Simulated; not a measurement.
# Ag4Na2, PBE: a self-consistent calculation at fixed positions

Program: an electronic-structure code (development build), plane waves with its own PAW datasets. The cell is strained, with displaced atoms. It was generated, and needn't be a real material.

## Input

Lengths are in Å, energies in eV and positions fractional. Keys for the starting density, mixing and convergence are left out.

```yaml
crystal:
  lattice:
    - [-0.000291, 3.889387, 3.951724]
    - [3.959751, -0.035602, 3.987035]
    - [3.947316, 3.912263, -0.023167]
  atoms:
    - { symbol: Ag, position: [0.622983, 0.641202, 0.6087] }
    - { symbol: Ag, position: [0.125968, 0.618338, 0.610536] }
    - { symbol: Ag, position: [0.634638, 0.623395, 0.149888] }
    - { symbol: Ag, position: [0.624671, 0.100663, 0.612532] }
    - { symbol: Na, position: [0.023929, 0.992374, 0.979273] }
    - { symbol: Na, position: [0.235716, 0.262701, 0.26357] }
kpoints:
  mp_grid: { grid: [4, 4, 4], shift: [0.0, 0.5, 0.5] }
magnetization:
  spin_polarized: false
scf:
  occupations: { method: fermi_dirac }
  lower_state_search: "off"
hamiltonian:
  pseudopotentials: { kind: paw }
  xc: pbe
basis:
  ecutwfc: 420
```

## Result

- Free energy: -33335.2879 eV per cell, -5555.8813 eV per atom (its zero depends on the PAW datasets)
- Energy extrapolated to zero smearing: -33335.2538 eV per cell
- Valence electrons: 94
- k-points at the start of the run: 32
- Spin: not polarised

Electrons near each atom are the smooth valence density's integral over a sphere (radii in Å: Ag 1.40, Na 1.40). The spheres may overlap, only waves up to 11 Å⁻¹ are summed, and the values aren't ionic charges.

| Atom | Electrons |
|---|---|
| Ag 1 | 18.16 |
| Ag 2 | 18.11 |
| Ag 3 | 18.12 |
| Ag 4 | 18.11 |
| Na 5 | 8.29 |
| Na 6 | 8.30 |

Long-wave Fourier components of the smooth valence density, as its integral over the cell times exp(-iG·r), in electrons:

| h k l | d, Å | Re | Im |
|---|---|---|---|
| 0 1 0 | 4.594 | -13.1 | 17.4 |
| 0 0 1 | 4.575 | -20.1 | 10.9 |
| 1 0 0 | 4.540 | -13.5 | 13.9 |
| 1 1 1 | 4.539 | -11.9 | -15.3 |
| 1 1 0 | 3.981 | -4.97 | -0.93 |
| 0 1 1 | 3.954 | 0.72 | 2.09 |
| 1 0 1 | 3.918 | 4.83 | -0.43 |
| 0 1 -1 | 2.813 | 12.9 | -6.42 |
| 1 2 1 | 2.809 | 13.4 | -4.30 |
| 1 0 -1 | 2.801 | 12.6 | -2.64 |
| 1 -1 0 | 2.788 | 12.7 | 2.70 |
| 1 1 2 | 2.779 | 12.7 | 9.04 |
| 2 1 1 | 2.772 | 12.1 | -2.79 |
| 1 2 0 | 2.408 | 20.7 | 19.9 |

This state isn't known to be the ground state.
